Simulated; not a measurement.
# C2B4Li4, PBE: a self-consistent calculation at fixed positions

Program: an electronic-structure code (development build), plane waves with its own PAW datasets. The cell is strained, with displaced atoms. It was generated, and needn't be a real material.

## Input

Lengths are in Å, energies in eV and positions fractional. Keys for the starting density, mixing and convergence are left out.

```yaml
crystal:
  lattice:
    - [4.248419, 0.013658, 0.015175]
    - [0.013658, 4.225531, 0.014945]
    - [0.026051, 0.025657, 7.251472]
  atoms:
    - { symbol: C, position: [0.998574, 0.508619, 0.230198] }
    - { symbol: C, position: [0.505023, 0.002144, 0.777015] }
    - { symbol: B, position: [0.239303, 0.504434, 0.044804] }
    - { symbol: B, position: [0.509344, 0.765011, 0.946952] }
    - { symbol: B, position: [0.767705, 0.475049, 0.039532] }
    - { symbol: B, position: [0.498593, 0.231528, 0.942972] }
    - { symbol: Li, position: [0.991157, 0.986383, 0.504819] }
    - { symbol: Li, position: [0.488588, 0.537739, 0.503493] }
    - { symbol: Li, position: [0.4977, 0.034881, 0.213653] }
    - { symbol: Li, position: [0.007062, 0.472302, 0.788311] }
kpoints:
  mp_grid: { grid: [4, 4, 3], shift: [0.5, 0.0, 0.5] }
magnetization:
  spin_polarized: false
scf:
  occupations: { method: methfessel_paxton, width: 0.0438 }
  lower_state_search: "off"
hamiltonian:
  pseudopotentials: { kind: paw }
  xc: pbe
basis:
  ecutwfc: 420
```

## Result

- Free energy: -1939.2420 eV per cell, -193.9242 eV per atom (its zero depends on the PAW datasets)
- Energy extrapolated to zero smearing: -1939.2420 eV per cell
- Valence electrons: 32
- k-points at the start of the run: 24
- Spin: not polarised

Electrons near each atom are the smooth valence density's integral over a sphere (radii in Å: C 1.06, B 1.15, Li 1.40). The spheres may overlap, only waves up to 11 Å⁻¹ are summed, and the values aren't ionic charges.

| Atom | Electrons |
|---|---|
| C 1 | 3.57 |
| C 2 | 3.81 |
| B 3 | 3.18 |
| B 4 | 3.29 |
| B 5 | 3.17 |
| B 6 | 3.43 |
| Li 7 | 2.42 |
| Li 8 | 2.37 |
| Li 9 | 2.78 |
| Li 10 | 2.88 |

Long-wave Fourier components of the smooth valence density, as its integral over the cell times exp(-iG·r), in electrons:

| h k l | d, Å | Re | Im |
|---|---|---|---|
| 0 0 1 | 7.251 | 7.21 | 0.50 |
| 1 0 0 | 4.248 | -3.69 | 0.06 |
| 0 1 0 | 4.225 | -3.47 | -0.31 |
| 1 0 1 | 3.677 | -3.27 | -2.88 |
| 0 1 1 | 3.662 | -2.97 | 1.79 |
| 1 0 -1 | 3.654 | -3.07 | 3.08 |
| 0 1 -1 | 3.640 | -3.09 | -3.85 |
| 0 0 2 | 3.626 | 0.74 | 0.62 |
| 1 1 0 | 3.006 | -5.07 | 0.34 |
| 1 -1 0 | 2.986 | -5.38 | 0.38 |
| 1 1 1 | 2.786 | -4.50 | 0.02 |
| 1 0 2 | 2.768 | -1.76 | -0.86 |
| 1 1 -1 | 2.767 | -5.65 | 0.18 |
| 1 -1 1 | 2.761 | -6.20 | -0.37 |

This state isn't known to be the ground state.
